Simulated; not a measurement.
# Si3GeTe4Zr4, PBE: a self-consistent calculation at fixed positions

Program: an electronic-structure code (development build), plane waves with its own PAW datasets. The cell is a crystal's, with a point defect. It was generated, and needn't be a real material.

## Input

Lengths are in Å, energies in eV and positions fractional. Keys for the starting density, mixing and convergence are left out.

```yaml
crystal:
  lattice:
    - [7.521785, -0.001751, 0.037987]
    - [-0.000875, 3.659991, 0.047003]
    - [3.804616, 0.107326, 8.451143]
  atoms:
    - { symbol: Si, position: [0.002816, 0.013821, 0.983905] }
    - { symbol: Si, position: [0.501332, 0.00509, 0.007492] }
    - { symbol: Ge, position: [0.239554, 0.469104, 0.992093] }
    - { symbol: Si, position: [0.766478, 0.484575, 0.011922] }
    - { symbol: Te, position: [0.200573, 0.526054, 0.628235] }
    - { symbol: Te, position: [0.663376, 0.494185, 0.646513] }
    - { symbol: Te, position: [0.085027, 0.026999, 0.33964] }
    - { symbol: Te, position: [0.556675, 0.015471, 0.375524] }
    - { symbol: Zr, position: [0.373219, 0.529863, 0.224731] }
    - { symbol: Zr, position: [0.875409, 0.568101, 0.240853] }
    - { symbol: Zr, position: [0.356048, 0.992257, 0.786338] }
    - { symbol: Zr, position: [0.864405, 0.002541, 0.767448] }
kpoints:
  mp_grid: { grid: [3, 5, 2], shift: [0.5, 0.0, 0.5] }
magnetization:
  spin_polarized: false
scf:
  occupations: { method: methfessel_paxton, width: 0.062 }
  lower_state_search: "off"
hamiltonian:
  pseudopotentials: { kind: paw }
  xc: pbe
basis:
  ecutwfc: 420
```

## Result

- Free energy: -50863.6851 eV per cell, -4238.6404 eV per atom (its zero depends on the PAW datasets)
- Energy extrapolated to zero smearing: -50863.6845 eV per cell
- Valence electrons: 138
- k-points at the start of the run: 15
- Spin: not polarised

Electrons near each atom are the smooth valence density's integral over a sphere (radii in Å: Si 1.40, Ge 1.40, Te 1.40, Zr 1.40). The spheres may overlap, only waves up to 11 Å⁻¹ are summed, and the values aren't ionic charges.

| Atom | Electrons |
|---|---|
| Si 1 | 3.79 |
| Si 2 | 3.62 |
| Ge 3 | 13.47 |
| Si 4 | 3.61 |
| Te 5 | 14.27 |
| Te 6 | 14.31 |
| Te 7 | 14.41 |
| Te 8 | 14.29 |
| Zr 9 | 10.40 |
| Zr 10 | 10.31 |
| Zr 11 | 10.51 |
| Zr 12 | 10.22 |

Long-wave Fourier components of the smooth valence density, as its integral over the cell times exp(-iG·r), in electrons:

| h k l | d, Å | Re | Im |
|---|---|---|---|
| 0 0 1 | 8.430 | -8.02 | -0.09 |
| 1 0 1 | 6.895 | 2.61 | -11.9 |
| 1 0 0 | 6.843 | -2.43 | -13.8 |
| 1 0 2 | 4.524 | -1.54 | -8.11 |
| 1 0 -1 | 4.480 | 4.86 | -6.17 |
| 0 0 2 | 4.215 | -22.1 | 2.22 |
| 2 0 1 | 3.761 | -9.22 | -0.20 |
| 0 1 0 | 3.659 | -8.07 | 0.69 |
| 2 0 2 | 3.448 | -7.93 | 3.66 |
| 2 0 0 | 3.421 | -11.9 | -5.30 |
| 0 1 1 | 3.388 | -6.31 | -6.96 |
| 0 1 -1 | 3.325 | -8.01 | 4.75 |
| 1 1 1 | 3.245 | -4.10 | 11.4 |
| 1 -1 0 | 3.242 | 2.24 | 7.26 |

This state isn't known to be the ground state.
